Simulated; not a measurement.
# O6Se2Ag6N2, LDA: a self-consistent calculation at fixed positions

Program: an electronic-structure code (development build), plane waves with its own PAW datasets. The cell is a known structure type with other elements put in, at an estimated volume, with no exact symmetry. It was generated, and needn't be a real material.

## Input

Lengths are in Å, energies in eV and positions fractional. Keys for the starting density, mixing and convergence are left out.

```yaml
crystal:
  lattice:
    - [4.36082321, 2.47469491, 3.94672214]
    - [-4.35354972, 2.5476939, 3.89156182]
    - [0.06685578, -4.97329783, 3.88750717]
  atoms:
    - { symbol: O, position: [0.206208, 0.143657, 0.834947] }
    - { symbol: O, position: [0.833939, 0.199971, 0.109884] }
    - { symbol: O, position: [0.15365, 0.872272, 0.158918] }
    - { symbol: O, position: [0.359302, 0.629848, 0.651876] }
    - { symbol: O, position: [0.617554, 0.685879, 0.299574] }
    - { symbol: O, position: [0.68758, 0.318127, 0.612995] }
    - { symbol: Se, position: [0.01107, 0.003376, 0.019112] }
    - { symbol: Se, position: [0.496877, 0.479222, 0.519977] }
    - { symbol: Ag, position: [0.96979, 0.850962, 0.515792] }
    - { symbol: Ag, position: [0.521361, 0.990081, 0.820355] }
    - { symbol: Ag, position: [0.854183, 0.507676, 0.987847] }
    - { symbol: Ag, position: [0.99355, 0.338398, 0.48688] }
    - { symbol: Ag, position: [0.349058, 0.495144, 0.021778] }
    - { symbol: Ag, position: [0.504479, 0.008375, 0.312178] }
    - { symbol: "N", position: [0.851835, 0.825102, 0.862417] }
    - { symbol: "N", position: [0.371946, 0.358069, 0.380054] }
kpoints:
  mp_grid: { grid: [3, 3, 3], shift: [0.0, 0.0, 0.0] }
magnetization:
  spin_polarized: false
scf:
  occupations: { method: gaussian, width: 0.0928 }
  lower_state_search: "off"
hamiltonian:
  pseudopotentials: { kind: paw }
  xc: lda
basis:
  ecutwfc: 420
```

## Result

- Free energy: -59573.1455 eV per cell, -3723.3216 eV per atom (its zero depends on the PAW datasets)
- Energy extrapolated to zero smearing: -59573.1436 eV per cell
- Valence electrons: 192
- k-points at the start of the run: 14
- Spin: not polarised

Electrons near each atom are the smooth valence density's integral over a sphere (radii in Å: O 0.95, Se 1.40, Ag 1.40, N 1.02). The spheres may overlap, only waves up to 11 Å⁻¹ are summed, and the values aren't ionic charges.

| Atom | Electrons |
|---|---|
| O 1 | 5.52 |
| O 2 | 5.66 |
| O 3 | 5.93 |
| O 4 | 5.95 |
| O 5 | 5.48 |
| O 6 | 5.74 |
| Se 7 | 17.40 |
| Se 8 | 18.58 |
| Ag 9 | 17.84 |
| Ag 10 | 17.91 |
| Ag 11 | 18.05 |
| Ag 12 | 17.93 |
| Ag 13 | 17.79 |
| Ag 14 | 17.91 |
| N 15 | 4.66 |
| N 16 | 5.28 |

Long-wave Fourier components of the smooth valence density, as its integral over the cell times exp(-iG·r), in electrons:

| h k l | d, Å | Re | Im |
|---|---|---|---|
| 0 1 0 | 6.349 | 1.13 | -3.48 |
| 1 0 0 | 6.347 | -2.63 | 4.92 |
| 0 0 1 | 6.284 | 1.32 | -1.25 |
| 1 0 1 | 4.654 | 5.46 | -2.76 |
| 1 1 0 | 4.634 | 5.55 | 1.74 |
| 0 1 1 | 4.579 | 5.78 | 2.80 |
| 0 1 -1 | 4.361 | 7.40 | 5.16 |
| 1 -1 0 | 4.356 | 7.18 | 1.79 |
| 1 0 -1 | 4.298 | 9.13 | -3.31 |
| 1 1 1 | 3.908 | -5.65 | -7.12 |
| 1 -1 1 | 3.616 | 0.01 | -1.68 |
| 1 1 -1 | 3.574 | -0.48 | -2.77 |
| 1 -1 -1 | 3.546 | -4.04 | -2.61 |
| 0 2 0 | 3.175 | 49.8 | 25.7 |

This state isn't known to be the ground state.
